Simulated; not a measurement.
# In2F5, a composed functional: a self-consistent calculation at fixed positions

Program: an electronic-structure code (development build), plane waves with its own PAW datasets. The cell is a crystal's, with a point defect. It was generated, and needn't be a real material.

## Input

Lengths are in Å, energies in eV and positions fractional. Keys for the starting density, mixing and convergence are left out.

```yaml
crystal:
  lattice:
    - [4.839121, -0.003495, 0.001515]
    - [-0.003495, 4.852248, 0.008299]
    - [0.001515, 0.008299, 4.796959]
  atoms:
    - { symbol: In, position: [0.965114, 0.941966, 0.982159] }
    - { symbol: In, position: [0.485492, 0.471964, 0.493351] }
    - { symbol: F, position: [0.277031, 0.974449, 0.523192] }
    - { symbol: F, position: [0.489399, 0.723669, 0.01391] }
    - { symbol: F, position: [0.741432, 0.01287, 0.539066] }
    - { symbol: F, position: [0.001424, 0.501415, 0.766502] }
    - { symbol: F, position: [0.987637, 0.550111, 0.205709] }
kpoints:
  mp_grid: { grid: [2, 2, 2], shift: [0, 0, 0] }
magnetization:
  spin_polarized: false
scf:
  occupations: { method: gaussian, width: 0.107 }
hamiltonian:
  pseudopotentials: { kind: paw }
  xc:
    exchange: hjs_pbesol
    correlation: pbesol
    exx: { coeff: 0.172, omega: 0.212 }
basis:
  ecutwfc: 420
```

## Result

The hybrid ran on the mesh above. Its free energy and density were then corrected to a 4×4×4 mesh, by adding the change that a PBEsol run showed between the two meshes.

- Free energy: -15089.3584 eV per cell, -2155.6226 eV per atom (its zero depends on the PAW datasets)
- Valence electrons: 61
- k-points at the start of the run: 8
- Spin: not polarised

Electrons near each atom are the smooth valence density's integral over a sphere (radii in Å: In 1.40, F 0.96). The spheres may overlap, only waves up to 11 Å⁻¹ are summed, and the values aren't ionic charges.

| Atom | Electrons |
|---|---|
| In 1 | 10.87 |
| In 2 | 10.81 |
| F 3 | 6.60 |
| F 4 | 6.62 |
| F 5 | 6.61 |
| F 6 | 6.63 |
| F 7 | 6.64 |

Long-wave Fourier components of the smooth valence density, as its integral over the cell times exp(-iG·r), in electrons:

| h k l | d, Å | Re | Im |
|---|---|---|---|
| 0 1 0 | 4.852 | -1.41 | 10.8 |
| 1 0 0 | 4.839 | 4.90 | 1.33 |
| 0 0 1 | 4.797 | -3.98 | 2.89 |
| 1 -1 0 | 3.429 | 2.83 | 1.98 |
| 1 1 0 | 3.424 | 4.58 | 2.41 |
| 0 1 1 | 3.417 | 2.97 | 13.3 |
| 1 0 1 | 3.408 | 13.3 | 4.03 |
| 1 0 -1 | 3.406 | 14.0 | 0.55 |
| 0 1 -1 | 3.405 | -0.74 | 7.09 |
| 1 -1 -1 | 2.792 | 2.91 | 4.73 |
| 1 1 1 | 2.791 | -2.01 | -2.71 |
| 1 -1 1 | 2.787 | -1.03 | 3.61 |
| 1 1 -1 | 2.783 | -1.57 | -2.66 |
| 0 2 0 | 2.426 | 23.7 | 2.50 |

This state isn't known to be the ground state.
